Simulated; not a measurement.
# Ge2Ca2, a composed functional: a self-consistent calculation at fixed positions

Program: an electronic-structure code (development build), plane waves with its own PAW datasets. The cell is a known structure type with other elements put in, then strained and with its atoms displaced. It was generated, and needn't be a real material.

## Input

Lengths are in Å, energies in eV and positions fractional. Keys for the starting density, mixing and convergence are left out.

```yaml
crystal:
  lattice:
    - [-3.93094, 0.002446, 0.008548]
    - [0.002871, -4.573533, 0.059289]
    - [-0.013236, 2.217047, 5.243898]
  atoms:
    - { symbol: Ge, position: [0.74517, 0.164287, 0.183954] }
    - { symbol: Ge, position: [0.19498, 0.979002, 0.850415] }
    - { symbol: Ca, position: [0.765724, 0.388082, 0.746329] }
    - { symbol: Ca, position: [0.229557, 0.616198, 0.297625] }
kpoints:
  mp_grid: { grid: [5, 4, 4], shift: [0.5, 0.5, 0.5] }
magnetization:
  spin_polarized: false
scf:
  occupations: { method: fermi_dirac }
  lower_state_search: "off"
hamiltonian:
  pseudopotentials: { kind: paw }
  xc: { exchange: r2scan, correlation: pbesol }
basis:
  ecutwfc: 500
```

## Result

- Free energy: -12269.0935 eV per cell, -3067.2734 eV per atom (its zero depends on the PAW datasets)
- Energy extrapolated to zero smearing: -12269.0718 eV per cell
- Valence electrons: 48
- k-points at the start of the run: 40
- Spin: not polarised

Electrons near each atom are the smooth valence density's integral over a sphere (radii in Å: Ge 1.40, Ca 1.40). The spheres may overlap, only waves up to 11 Å⁻¹ are summed, and the values aren't ionic charges.

| Atom | Electrons |
|---|---|
| Ge 1 | 13.08 |
| Ge 2 | 13.04 |
| Ca 3 | 8.50 |
| Ca 4 | 8.50 |

Long-wave Fourier components of the smooth valence density, as its integral over the cell times exp(-iG·r), in electrons:

| h k l | d, Å | Re | Im |
|---|---|---|---|
| 0 0 1 | 5.272 | 9.68 | -0.98 |
| 0 1 0 | 4.236 | 6.48 | -8.21 |
| 0 1 -1 | 4.155 | 11.7 | -7.77 |
| 1 0 0 | 3.931 | 5.00 | 0.69 |
| 1 0 1 | 3.158 | 7.28 | 2.95 |
| 1 0 -1 | 3.145 | -4.05 | -2.91 |
| 1 1 0 | 2.882 | 18.6 | -3.35 |
| 1 -1 0 | 2.881 | -14.3 | -4.95 |
| 1 -1 1 | 2.860 | 17.9 | 4.70 |
| 1 1 -1 | 2.851 | -15.3 | -0.47 |
| 0 1 1 | 2.822 | 7.07 | -0.68 |
| 0 1 -2 | 2.752 | 10.3 | 2.22 |
| 0 0 2 | 2.636 | -18.1 | 4.56 |
| 1 1 1 | 2.296 | 20.8 | -6.57 |

This state isn't known to be the ground state.
